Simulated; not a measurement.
# Sm2As2, PBE: a self-consistent calculation at fixed positions

Program: an electronic-structure code (development build), plane waves with its own PAW datasets. The cell is a known structure type with other elements put in, at an estimated volume. It was generated, and needn't be a real material.

## Input

Lengths are in Å, energies in eV and positions fractional. Keys for the starting density, mixing and convergence are left out.

```yaml
crystal:
  lattice:
    - [5.86453357, 2.93226679, 2.93226679]
    - [2.93226679, 5.86453357, 2.93226679]
    - [2.93226679, 2.93226679, 5.86453357]
  atoms:
    - { symbol: Sm, position: [0.0, 0.0, 0.0], spin: 5.0 }
    - { symbol: Sm, position: [0.5, 0.5, 0.5], spin: -5.0 }
    - { symbol: As, position: [0.25, 0.25, 0.25] }
    - { symbol: As, position: [0.75, 0.75, 0.75] }
kpoints:
  mp_grid: { grid: [5, 5, 5], shift: [0.0, 0.0, 0.0] }
magnetization:
  spin_polarized: true
scf:
  occupations: { method: fermi_dirac, width: 0.0631 }
hamiltonian:
  pseudopotentials: { kind: paw }
  xc: pbe
basis:
  ecutwfc: 420
```

## Result

- Free energy: -26206.1940 eV per cell, -6551.5485 eV per atom (its zero depends on the PAW datasets)
- Energy extrapolated to zero smearing: -26206.0939 eV per cell
- Valence electrons: 62
- k-points at the start of the run: 63 (the crystal's symmetry wasn't imposed)
- Spin: collinear
- Total spin moment of the cell: about 0.0 μB

Electrons near each atom are the smooth valence density's integral over a sphere (radii in Å: Sm 1.40, As 1.40). The spheres may overlap, only waves up to 11 Å⁻¹ are summed, and the values aren't ionic charges. The spin moments are the program's own, from other spheres that don't overlap.

| Atom | Electrons | Spin moment, μB |
|---|---|---|
| Sm 1 | 13.76 | 5.37 |
| Sm 2 | 13.76 | -5.37 |
| As 3 | 14.21 | 0.00 |
| As 4 | 14.21 | 0.00 |

Long-wave Fourier components of the smooth valence density, as its integral over the cell times exp(-iG·r), in electrons:

| h k l | d, Å | Re | Im |
|---|---|---|---|
| 2 2 2 | 3.386 | -2.48 | 0.00 |
| 1 1 0 | 3.386 | -2.48 | 0.00 |
| 1 0 1 | 3.386 | -2.48 | 0.00 |
| 0 1 1 | 3.386 | -2.48 | 0.00 |
| 2 1 1 | 2.932 | 36.9 | 0.00 |
| 1 1 2 | 2.932 | 36.9 | 0.00 |
| 1 2 1 | 2.932 | 36.9 | 0.00 |
| 3 2 3 | 2.073 | 25.6 | 0.00 |
| 3 3 2 | 2.073 | 25.6 | 0.00 |
| 2 3 3 | 2.073 | 25.6 | 0.00 |
| 0 1 -1 | 2.073 | 25.7 | 0.00 |
| 1 0 -1 | 2.073 | 25.7 | 0.00 |
| 1 -1 0 | 2.073 | 25.7 | 0.00 |
| 4 3 3 | 1.768 | -4.30 | 0.00 |

This state isn't known to be the ground state. An open f shell has many self-consistent states, and a run often ends in a higher one.
